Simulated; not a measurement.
# Zn2CuAs2O8, PBE: a self-consistent calculation at fixed positions

Program: an electronic-structure code (development build), plane waves with its own PAW datasets. The cell matches entry 9008183 of the Crystallography Open Database, at 0.973 times its volume per atom.

## Input

Lengths are in Å, energies in eV and positions fractional. Keys for the starting density, mixing and convergence are left out.

```yaml
crystal:
  lattice:
    - [5.044065, 0.0, 0.0]
    - [0.466611, 6.672792, 0.0]
    - [-2.009916, -1.746257, 4.527261]
  atoms:
    - { symbol: Zn, position: [0.2285, 0.1858, 0.7347] }
    - { symbol: Zn, position: [0.7715, 0.8142, 0.2653] }
    - { symbol: Cu, position: [0.5, 0.5, 0.5] }
    - { symbol: As, position: [0.8652, 0.275, 0.1384] }
    - { symbol: As, position: [0.1348, 0.725, 0.8616] }
    - { symbol: O, position: [0.1774, 0.3353, 0.1255] }
    - { symbol: O, position: [0.8226, 0.6647, 0.8745] }
    - { symbol: O, position: [0.9097, 0.1217, 0.3352] }
    - { symbol: O, position: [0.0903, 0.8783, 0.6648] }
    - { symbol: O, position: [0.6455, 0.1573, 0.8019] }
    - { symbol: O, position: [0.3545, 0.8427, 0.1981] }
    - { symbol: O, position: [0.728, 0.5055, 0.292] }
    - { symbol: O, position: [0.272, 0.4945, 0.708] }
kpoints:
  mp_grid: { grid: [4, 3, 4], shift: [0.0, 0.0, 0.0] }
magnetization:
  spin_polarized: false
scf:
  occupations: { method: fermi_dirac }
  lower_state_search: "off"
hamiltonian:
  pseudopotentials: { kind: paw }
  xc: pbe
basis:
  ecutwfc: 420
```

## Result

- Free energy: -27509.9287 eV per cell, -2116.1484 eV per atom (its zero depends on the PAW datasets)
- Energy extrapolated to zero smearing: -27509.8670 eV per cell
- Valence electrons: 121
- k-points at the start of the run: 26
- Spin: not polarised

Electrons near each atom are the smooth valence density's integral over a sphere (radii in Å: Zn 1.40, Cu 1.40, As 1.40, O 0.95). The spheres may overlap, only waves up to 11 Å⁻¹ are summed, and the values aren't ionic charges.

| Atom | Electrons |
|---|---|
| Zn 1 | 11.53 |
| Zn 2 | 11.53 |
| Cu 3 | 19.07 |
| As 4 | 17.30 |
| As 5 | 17.30 |
| O 6 | 5.81 |
| O 7 | 5.81 |
| O 8 | 5.87 |
| O 9 | 5.87 |
| O 10 | 5.86 |
| O 11 | 5.86 |
| O 12 | 5.84 |
| O 13 | 5.84 |

Long-wave Fourier components of the smooth valence density, as its integral over the cell times exp(-iG·r), in electrons:

| h k l | d, Å | Re | Im |
|---|---|---|---|
| 0 1 0 | 6.226 | -15.9 | 0.00 |
| 1 0 0 | 4.646 | 7.72 | 0.00 |
| 0 0 1 | 4.527 | -0.29 | 0.00 |
| 0 1 -1 | 4.515 | 14.1 | 0.00 |
| 1 0 -1 | 4.131 | -9.58 | 0.00 |
| 1 1 -1 | 3.945 | 7.29 | 0.00 |
| 1 -1 0 | 3.871 | 14.5 | 0.00 |
| 1 1 0 | 3.591 | 17.7 | 0.00 |
| 0 1 1 | 3.160 | 6.40 | 0.00 |
| 0 2 -1 | 3.148 | -55.0 | 0.00 |
| 0 2 0 | 3.113 | -14.6 | 0.00 |
| 1 -1 -1 | 3.093 | -45.6 | 0.00 |
| 1 2 -1 | 2.869 | 20.4 | 0.00 |
| 1 -1 1 | 2.812 | -9.85 | 0.00 |

This state isn't known to be the ground state.
